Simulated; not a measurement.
# H6K2, Hartree-Fock: a self-consistent calculation at fixed positions

Program: an electronic-structure code (development build), plane waves with its own PAW datasets. The cell is a known structure type with other elements put in, at an estimated volume. It was generated, and needn't be a real material.

## Input

Lengths are in Å, energies in eV and positions fractional. Keys for the starting density, mixing and convergence are left out.

```yaml
crystal:
  lattice:
    - [-3.002373, 3.002373, 3.484564]
    - [3.002373, -3.002373, 3.484564]
    - [3.002373, 3.002373, -3.484564]
  atoms:
    - { symbol: H, position: [0.63594, 0.13594, 0.77188] }
    - { symbol: H, position: [0.13594, 0.36406, 0.5] }
    - { symbol: H, position: [0.36406, 0.86406, 0.22812] }
    - { symbol: H, position: [0.86406, 0.63594, 0.5] }
    - { symbol: K, position: [0.0, 0.0, 0.0] }
    - { symbol: K, position: [0.5, 0.5, 0.0] }
    - { symbol: H, position: [0.25, 0.25, 0.0] }
    - { symbol: H, position: [0.75, 0.75, 0.0] }
kpoints:
  mp_grid: { grid: [2, 2, 3], shift: [0, 0, 0] }
magnetization:
  spin_polarized: false
scf:
  occupations: { method: fermi_dirac, width: 0.017 }
hamiltonian:
  pseudopotentials: { kind: paw }
  xc: hf
basis:
  ecutwfc: 420
```

## Result

The hybrid ran on the mesh above. Its free energy and density were then corrected to a 4×4×4 mesh, by adding the change that a PBE run showed between the two meshes.

- Free energy: -3115.9260 eV per cell, -389.4907 eV per atom (its zero depends on the PAW datasets)
- Valence electrons: 24
- k-points at the start of the run: 6
- Spin: not polarised

Electrons near each atom are the smooth valence density's integral over a sphere (radii in Å: H 0.66, K 1.40). The spheres may overlap, only waves up to 11 Å⁻¹ are summed, and the values aren't ionic charges.

| Atom | Electrons |
|---|---|
| H 1 | 0.48 |
| H 2 | 0.48 |
| H 3 | 0.48 |
| H 4 | 0.48 |
| K 5 | 8.17 |
| K 6 | 8.17 |
| H 7 | 0.65 |
| H 8 | 0.65 |

Long-wave Fourier components of the smooth valence density, as its integral over the cell times exp(-iG·r), in electrons:

| h k l | d, Å | Re | Im |
|---|---|---|---|
| 0 0 1 | 4.246 | 13.0 | 0.00 |
| 1 -1 0 | 4.246 | 13.0 | 0.00 |
| 1 1 -1 | 3.485 | 12.7 | 0.00 |
| 1 -1 1 | 3.002 | 11.4 | 0.00 |
| 1 -1 -1 | 3.002 | 11.4 | 0.00 |
| 0 2 -1 | 2.694 | 6.66 | 0.00 |
| 1 1 0 | 2.694 | 6.67 | 0.00 |
| 1 1 -2 | 2.694 | 6.67 | 0.00 |
| 2 0 -1 | 2.694 | 6.66 | 0.00 |
| 0 1 1 | 2.506 | 1.51 | 0.00 |
| 0 1 -2 | 2.506 | -1.51 | 0.00 |
| 1 0 1 | 2.506 | -1.51 | 0.00 |
| 1 0 -2 | 2.506 | 1.51 | 0.00 |
| 1 -2 0 | 2.506 | -1.51 | 0.00 |

This state isn't known to be the ground state.
